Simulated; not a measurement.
# Cu2Ta2N2, a composed functional: a self-consistent calculation at fixed positions

Program: an electronic-structure code (development build), plane waves with its own PAW datasets. The cell is a known structure type with other elements put in, at an estimated volume. It was generated, and needn't be a real material.

## Input

Lengths are in Å, energies in eV and positions fractional. Keys for the starting density, mixing and convergence are left out.

```yaml
crystal:
  lattice:
    - [2.999587, 0.0, 0.0]
    - [0.0, 2.999587, 0.0]
    - [0.0, 0.0, 7.593891]
  atoms:
    - { symbol: Cu, position: [0.0, 0.5, 0.9], spin: 1.0 }
    - { symbol: Cu, position: [0.5, 0.0, 0.1], spin: 1.0 }
    - { symbol: Ta, position: [0.0, 0.5, 0.335] }
    - { symbol: Ta, position: [0.5, 0.0, 0.665] }
    - { symbol: "N", position: [0.0, 0.5, 0.617] }
    - { symbol: "N", position: [0.5, 0.0, 0.383] }
kpoints:
  mp_grid: { grid: [4, 4, 1], shift: [0, 0, 0] }
magnetization:
  spin_polarized: true
scf:
  occupations: { method: fermi_dirac, width: 0.1408 }
hamiltonian:
  pseudopotentials: { kind: paw }
  xc:
    exchange: pbe
    correlation: pbe
    exx: { coeff: 0.285, omega: 0.158 }
basis:
  ecutwfc: 420
```

## Result

The hybrid ran on the mesh above. Its free energy and density were then corrected to a 6×6×3 mesh, by adding the change that a PBE run showed between the two meshes.

- Free energy: -33884.5230 eV per cell, -5647.4205 eV per atom (its zero depends on the PAW datasets)
- Valence electrons: 74
- k-points at the start of the run: 6
- Spin: collinear
- Total spin moment of the cell: about 0.8 μB

Electrons near each atom are the smooth valence density's integral over a sphere (radii in Å: Cu 1.40, Ta 1.40, N 1.02). The spheres may overlap, only waves up to 11 Å⁻¹ are summed, and the values aren't ionic charges. The spin moments are the program's own, from other spheres that don't overlap.

| Atom | Electrons | Spin moment, μB |
|---|---|---|
| Cu 1 | 18.86 | 0.05 |
| Cu 2 | 18.86 | 0.05 |
| Ta 3 | 11.51 | 0.15 |
| Ta 4 | 11.51 | 0.15 |
| N 5 | 5.20 | 0.02 |
| N 6 | 5.20 | 0.02 |

Long-wave Fourier components of the smooth valence density, as its integral over the cell times exp(-iG·r), in electrons:

| h k l | d, Å | Re | Im |
|---|---|---|---|
| 0 0 1 | 7.594 | 10.8 | 0.00 |
| 0 0 2 | 3.797 | 2.76 | 0.00 |
| 0 1 1 | 2.790 | 0.00 | -10.7 |
| 0 1 -1 | 2.790 | 0.00 | 10.7 |
| 1 0 1 | 2.790 | 0.00 | 10.7 |
| 1 0 -1 | 2.790 | 0.00 | -10.7 |
| 0 0 3 | 2.531 | 5.59 | 0.00 |
| 0 1 2 | 2.354 | 0.00 | -27.2 |
| 0 1 -2 | 2.354 | 0.00 | 27.2 |
| 1 0 2 | 2.354 | 0.00 | 27.2 |
| 1 0 -2 | 2.354 | 0.00 | -27.2 |
| 1 1 0 | 2.121 | -36.0 | 0.00 |
| 1 -1 0 | 2.121 | -36.0 | 0.00 |
| 1 1 1 | 2.043 | -11.9 | 0.00 |

This state isn't known to be the ground state.
